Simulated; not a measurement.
# Rh3Pa, r2SCAN: a self-consistent calculation at fixed positions

Program: an electronic-structure code (development build), plane waves with its own PAW datasets. The cell is a known structure type with other elements put in, then strained and with its atoms displaced. It was generated, and needn't be a real material.

## Input

Lengths are in Å, energies in eV and positions fractional. Keys for the starting density, mixing and convergence are left out.

```yaml
crystal:
  lattice:
    - [4.044402, 0.047581, -0.017728]
    - [0.047581, 4.118462, -0.013701]
    - [-0.017728, -0.013701, 4.032267]
  atoms:
    - { symbol: Rh, position: [0.020741, 0.477955, 0.488972] }
    - { symbol: Rh, position: [0.521041, 0.02604, 0.495947] }
    - { symbol: Rh, position: [0.528272, 0.457603, 0.994889] }
    - { symbol: Pa, position: [0.968741, 0.997321, 0.978433] }
kpoints:
  mp_grid: { grid: [5, 5, 5], shift: [0.0, 0.5, 0.0] }
magnetization:
  spin_polarized: false
scf:
  occupations: { method: fermi_dirac }
  lower_state_search: "off"
hamiltonian:
  pseudopotentials: { kind: paw }
  xc: r2scan
basis:
  ecutwfc: 500
```

## Result

- Free energy: -32906.6232 eV per cell, -8226.6558 eV per atom (its zero depends on the PAW datasets)
- Energy extrapolated to zero smearing: -32906.5592 eV per cell
- Valence electrons: 64
- k-points at the start of the run: 63
- Spin: not polarised

Electrons near each atom are the smooth valence density's integral over a sphere (radii in Å: Rh 1.40, Pa 1.40). The spheres may overlap, only waves up to 11 Å⁻¹ are summed, and the values aren't ionic charges.

| Atom | Electrons |
|---|---|
| Rh 1 | 16.41 |
| Rh 2 | 16.49 |
| Rh 3 | 16.49 |
| Pa 4 | 9.96 |

Long-wave Fourier components of the smooth valence density, as its integral over the cell times exp(-iG·r), in electrons:

| h k l | d, Å | Re | Im |
|---|---|---|---|
| 0 1 0 | 4.117 | -5.48 | -7.35 |
| 1 0 0 | 4.043 | -5.82 | 3.80 |
| 0 0 1 | 4.032 | -5.95 | 0.17 |
| 1 1 0 | 2.919 | -5.76 | 4.85 |
| 0 1 -1 | 2.890 | -5.66 | -0.32 |
| 0 1 1 | 2.871 | -5.78 | 1.12 |
| 1 0 -1 | 2.868 | -5.76 | 2.87 |
| 1 -1 0 | 2.852 | -6.77 | -1.19 |
| 1 0 1 | 2.843 | -6.22 | 2.43 |
| 1 1 -1 | 2.377 | 27.6 | -2.49 |
| 1 1 1 | 2.352 | 27.1 | 0.32 |
| 1 -1 -1 | 2.330 | 25.9 | -6.36 |
| 1 -1 1 | 2.327 | 26.2 | -3.69 |
| 0 2 0 | 2.059 | 21.0 | 3.24 |

This state isn't known to be the ground state.
